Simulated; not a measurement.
# PdO2Ag2, PBE0: a self-consistent calculation at fixed positions

Program: an electronic-structure code (development build), plane waves with its own PAW datasets. The cell is strained, with displaced atoms. It was generated, and needn't be a real material.

## Input

Lengths are in Å, energies in eV and positions fractional. Keys for the starting density, mixing and convergence are left out.

```yaml
crystal:
  lattice:
    - [-0.016456, 2.885581, -0.013513]
    - [4.711497, -0.02492, -0.043619]
    - [2.394908, 1.452563, -4.963012]
  atoms:
    - { symbol: Pd, position: [0.982866, 0.983695, 0.022456], spin: 1.0 }
    - { symbol: O, position: [0.348813, 0.842334, 0.309127], spin: 0.0 }
    - { symbol: O, position: [0.618823, 0.104499, 0.761039], spin: 0.0 }
    - { symbol: Ag, position: [0.368019, 0.379671, 0.274396], spin: 0.0 }
    - { symbol: Ag, position: [0.684996, 0.611449, 0.761361], spin: 0.0 }
kpoints:
  mp_grid: { grid: [4, 3, 2], shift: [0, 0, 0] }
magnetization:
  spin_polarized: true
scf:
  occupations: { method: fermi_dirac }
hamiltonian:
  pseudopotentials: { kind: paw }
  xc: pbe0
basis:
  ecutwfc: 420
```

## Result

The hybrid ran on the mesh above. Its free energy and density were then corrected to a 6×4×4 mesh, by adding the change that a PBE run showed between the two meshes.

- Free energy: -23291.2633 eV per cell, -4658.2527 eV per atom (its zero depends on the PAW datasets)
- Valence electrons: 68
- k-points at the start of the run: 14
- Spin: collinear, with every site's spin moment under 0.01 μB

Electrons near each atom are the smooth valence density's integral over a sphere (radii in Å: Pd 1.40, O 0.95, Ag 1.40). The spheres may overlap, only waves up to 11 Å⁻¹ are summed, and the values aren't ionic charges.

| Atom | Electrons |
|---|---|
| Pd 1 | 17.91 |
| O 2 | 5.65 |
| O 3 | 5.70 |
| Ag 4 | 18.02 |
| Ag 5 | 18.02 |

Long-wave Fourier components of the smooth valence density, as its integral over the cell times exp(-iG·r), in electrons:

| h k l | d, Å | Re | Im |
|---|---|---|---|
| 0 0 1 | 4.934 | 12.0 | -1.62 |
| 0 1 1 | 4.283 | 1.29 | 0.73 |
| 0 1 0 | 4.220 | -1.75 | 1.99 |
| 1 0 1 | 2.776 | -13.2 | 5.63 |
| 1 0 0 | 2.762 | -7.51 | 2.77 |
| 0 1 2 | 2.721 | 21.8 | -3.61 |
| 0 1 -1 | 2.673 | 19.7 | 2.20 |
| 1 -1 0 | 2.473 | 22.5 | -3.48 |
| 0 0 2 | 2.467 | -18.1 | 5.17 |
| 1 1 1 | 2.448 | 22.6 | -4.98 |
| 0 2 1 | 2.355 | 36.5 | 0.23 |
| 1 -1 -1 | 2.212 | 3.92 | 1.92 |
| 1 -1 1 | 2.209 | 13.5 | -2.73 |
| 1 1 2 | 2.209 | 11.2 | -1.36 |

This state isn't known to be the ground state.
